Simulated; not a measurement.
# Co2N4C2, r2SCAN: a self-consistent calculation at fixed positions

Program: an electronic-structure code (development build), plane waves with its own PAW datasets. The cell is a slab in vacuum. It was generated, and needn't be a real material.

## Input

Lengths are in Å, energies in eV and positions fractional. Keys for the starting density, mixing and convergence are left out.

```yaml
crystal:
  lattice:
    - [3.190008, 0.0, 0.0]
    - [-0.280784, -9.395333, 0.0]
    - [0.0, 0.0, 11.379586]
  atoms:
    - { symbol: Co, position: [0.241103, 0.503384, 0.127145] }
    - { symbol: Co, position: [0.257701, 0.997252, 0.124558] }
    - { symbol: "N", position: [0.75676, 0.386662, 0.042679] }
    - { symbol: "N", position: [0.75841, 0.887311, 0.208836] }
    - { symbol: "N", position: [0.750511, 0.119035, 0.040457] }
    - { symbol: "N", position: [0.761405, 0.630055, 0.209015] }
    - { symbol: C, position: [0.739009, 0.251668, 0.037245] }
    - { symbol: C, position: [0.769722, 0.754102, 0.206199] }
kpoints:
  mp_grid: { grid: [6, 2, 1], shift: [0.0, 0.0, 0.0] }
magnetization:
  spin_polarized: false
scf:
  occupations: { method: cold, width: 0.042 }
  lower_state_search: "off"
hamiltonian:
  pseudopotentials: { kind: paw }
  xc: r2scan
basis:
  ecutwfc: 500
```

## Result

- Free energy: -12298.7741 eV per cell, -1537.3468 eV per atom (its zero depends on the PAW datasets)
- Energy extrapolated to zero smearing: -12298.7748 eV per cell
- Valence electrons: 62
- k-points at the start of the run: 8
- Spin: not polarised

Electrons near each atom are the smooth valence density's integral over a sphere (radii in Å: Co 1.39, N 1.02, C 1.06). The spheres may overlap, only waves up to 11 Å⁻¹ are summed, and the values aren't ionic charges.

| Atom | Electrons |
|---|---|
| Co 1 | 16.12 |
| Co 2 | 16.18 |
| N 3 | 5.18 |
| N 4 | 5.24 |
| N 5 | 5.22 |
| N 6 | 5.42 |
| C 7 | 4.97 |
| C 8 | 5.34 |

Long-wave Fourier components of the smooth valence density, as the integral over the cell of the density times exp(-iG·r), in electrons:

| h k l | d, Å | Re | Im |
|---|---|---|---|
| 0 0 1 | 11.380 | 39.9 | -39.9 |
| 0 1 0 | 9.395 | 0.33 | 0.85 |
| 0 1 1 | 7.245 | 7.88 | -6.68 |
| 0 1 -1 | 7.245 | -7.56 | -6.31 |
| 0 0 2 | 5.690 | -0.24 | -42.7 |
| 0 1 2 | 4.867 | 0.89 | -15.7 |
| 0 1 -2 | 4.867 | -0.82 | -15.6 |
| 0 2 0 | 4.698 | 24.9 | 0.03 |
| 0 2 1 | 4.342 | 17.8 | -17.7 |
| 0 2 -1 | 4.342 | 17.6 | 17.6 |
| 0 0 3 | 3.793 | -19.7 | -19.0 |
| 0 2 2 | 3.623 | 0.14 | -25.2 |
| 0 2 -2 | 3.623 | -0.01 | 25.0 |
| 0 1 3 | 3.517 | -10.0 | -11.4 |

This state isn't known to be the ground state. Spin polarisation was switched off, and a magnetic state may lie much lower.
